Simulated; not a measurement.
# Li2Ti4O8, r2SCAN: a self-consistent calculation at fixed positions

Program: an electronic-structure code (development build), plane waves with its own PAW datasets. The cell matches entry 1001100 of the Crystallography Open Database, at 1.016 times its volume per atom.

## Input

Lengths are in Å, energies in eV and positions fractional. Keys for the starting density, mixing and convergence are left out.

```yaml
crystal:
  lattice:
    - [0.0, 4.218035, 4.218035]
    - [4.218035, 0.0, 4.218035]
    - [4.218035, 4.218035, 0.0]
  atoms:
    - { symbol: Li, position: [0.0, 0.0, 0.0] }
    - { symbol: Li, position: [0.25, 0.25, 0.25] }
    - { symbol: Ti, position: [0.625, 0.625, 0.625] }
    - { symbol: Ti, position: [0.125, 0.625, 0.625] }
    - { symbol: Ti, position: [0.625, 0.625, 0.125] }
    - { symbol: Ti, position: [0.625, 0.125, 0.625] }
    - { symbol: O, position: [0.39, 0.39, 0.39] }
    - { symbol: O, position: [0.42, 0.86, 0.86] }
    - { symbol: O, position: [0.39, 0.39, 0.83] }
    - { symbol: O, position: [0.86, 0.42, 0.86] }
    - { symbol: O, position: [0.83, 0.39, 0.39] }
    - { symbol: O, position: [0.86, 0.86, 0.86] }
    - { symbol: O, position: [0.39, 0.83, 0.39] }
    - { symbol: O, position: [0.86, 0.86, 0.42] }
kpoints:
  mp_grid: { grid: [4, 4, 4], shift: [0.0, 0.0, 0.0] }
magnetization:
  spin_polarized: false
scf:
  occupations: { method: gaussian, width: 0.0477 }
  lower_state_search: "off"
hamiltonian:
  pseudopotentials: { kind: paw }
  xc: r2scan
basis:
  ecutwfc: 500
```

## Result

- Free energy: -14998.9782 eV per cell, -1071.3556 eV per atom (its zero depends on the PAW datasets)
- Energy extrapolated to zero smearing: -14998.9732 eV per cell
- Valence electrons: 102
- k-points at the start of the run: 8
- Spin: not polarised

Electrons near each atom are the smooth valence density's integral over a sphere (radii in Å: Li 1.40, Ti 1.40, O 0.95). The spheres may overlap, only waves up to 11 Å⁻¹ are summed, and the values aren't ionic charges.

| Atom | Electrons |
|---|---|
| Li 1 | 3.15 |
| Li 2 | 3.15 |
| Ti 3 | 11.84 |
| Ti 4 | 11.84 |
| Ti 5 | 11.84 |
| Ti 6 | 11.84 |
| O 7 | 5.80 |
| O 8 | 5.80 |
| O 9 | 5.80 |
| O 10 | 5.80 |
| O 11 | 5.80 |
| O 12 | 5.80 |
| O 13 | 5.80 |
| O 14 | 5.80 |

Long-wave Fourier components of the smooth valence density, as its integral over the cell times exp(-iG·r), in electrons:

| h k l | d, Å | Re | Im |
|---|---|---|---|
| 0 0 1 | 4.871 | -15.4 | 15.4 |
| 0 1 0 | 4.871 | -15.4 | 15.4 |
| 1 0 0 | 4.871 | -15.4 | 15.4 |
| 1 1 1 | 4.871 | -15.4 | -15.4 |
| 0 1 -1 | 2.983 | 4.97 | 0.00 |
| 1 0 -1 | 2.983 | 4.97 | 0.00 |
| 1 1 2 | 2.983 | 4.97 | 0.00 |
| 1 2 1 | 2.983 | 4.97 | 0.00 |
| 1 -1 0 | 2.983 | 4.97 | 0.00 |
| 2 1 1 | 2.983 | 4.97 | 0.00 |
| 1 1 -1 | 2.544 | 9.43 | -9.43 |
| 1 2 0 | 2.544 | 9.43 | 9.43 |
| 2 1 0 | 2.544 | 9.43 | 9.43 |
| 2 2 1 | 2.544 | 9.43 | -9.43 |

This state isn't known to be the ground state.
